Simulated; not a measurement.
# Bi2Cm2, PBE: a self-consistent calculation at fixed positions

Program: an electronic-structure code (development build), plane waves with its own PAW datasets. The cell is disordered. It was generated, and needn't be a real material.

## Input

Lengths are in Å, energies in eV and positions fractional. Keys for the starting density, mixing and convergence are left out.

```yaml
crystal:
  lattice:
    - [5.107169, 0.457796, 0.649676]
    - [-1.095609, 5.729843, 0.42281]
    - [0.023141, -0.232788, 4.573357]
  atoms:
    - { symbol: Bi, position: [0.987735, 0.877934, 0.137515] }
    - { symbol: Bi, position: [0.136242, 0.274601, 0.65145] }
    - { symbol: Cm, position: [0.603154, 0.40136, 0.065658] }
    - { symbol: Cm, position: [0.431251, 0.798932, 0.577216] }
kpoints:
  mp_grid: { grid: [4, 3, 4], shift: [0.0, 0.5, 0.0] }
magnetization:
  spin_polarized: false
scf:
  occupations: { method: fermi_dirac }
  lower_state_search: "off"
hamiltonian:
  pseudopotentials: { kind: paw }
  xc: pbe
basis:
  ecutwfc: 420
```

## Result

- Free energy: -57173.8056 eV per cell, -14293.4514 eV per atom (its zero depends on the PAW datasets)
- Energy extrapolated to zero smearing: -57173.1197 eV per cell
- Valence electrons: 66
- k-points at the start of the run: 26
- Spin: not polarised

Electrons near each atom are the smooth valence density's integral over a sphere (radii in Å: Bi 1.40, Cm 1.40). The spheres may overlap, only waves up to 11 Å⁻¹ are summed, and the values aren't ionic charges.

| Atom | Electrons |
|---|---|
| Bi 1 | 12.88 |
| Bi 2 | 12.91 |
| Cm 3 | 15.47 |
| Cm 4 | 15.49 |

Long-wave Fourier components of the smooth valence density, as its integral over the cell times exp(-iG·r), in electrons:

| h k l | d, Å | Re | Im |
|---|---|---|---|
| 0 1 0 | 5.822 | -0.61 | 1.92 |
| 1 0 0 | 5.105 | -4.50 | -5.42 |
| 0 0 1 | 4.540 | 1.15 | 1.48 |
| 1 -1 0 | 4.028 | 9.94 | -1.34 |
| 1 1 0 | 3.674 | 11.2 | -9.69 |
| 0 1 1 | 3.639 | -1.35 | -7.04 |
| 1 0 1 | 3.632 | 14.8 | 11.9 |
| 0 1 -1 | 3.524 | -11.0 | -4.76 |
| 1 0 -1 | 3.195 | -7.19 | 16.5 |
| 1 -1 1 | 3.138 | -6.65 | -27.4 |
| 1 1 1 | 3.029 | 27.6 | 1.80 |
| 0 2 0 | 2.911 | -11.6 | 24.2 |
| 1 -1 -1 | 2.902 | 24.2 | -16.2 |
| 1 1 -1 | 2.710 | 2.52 | 24.2 |

This state isn't known to be the ground state.
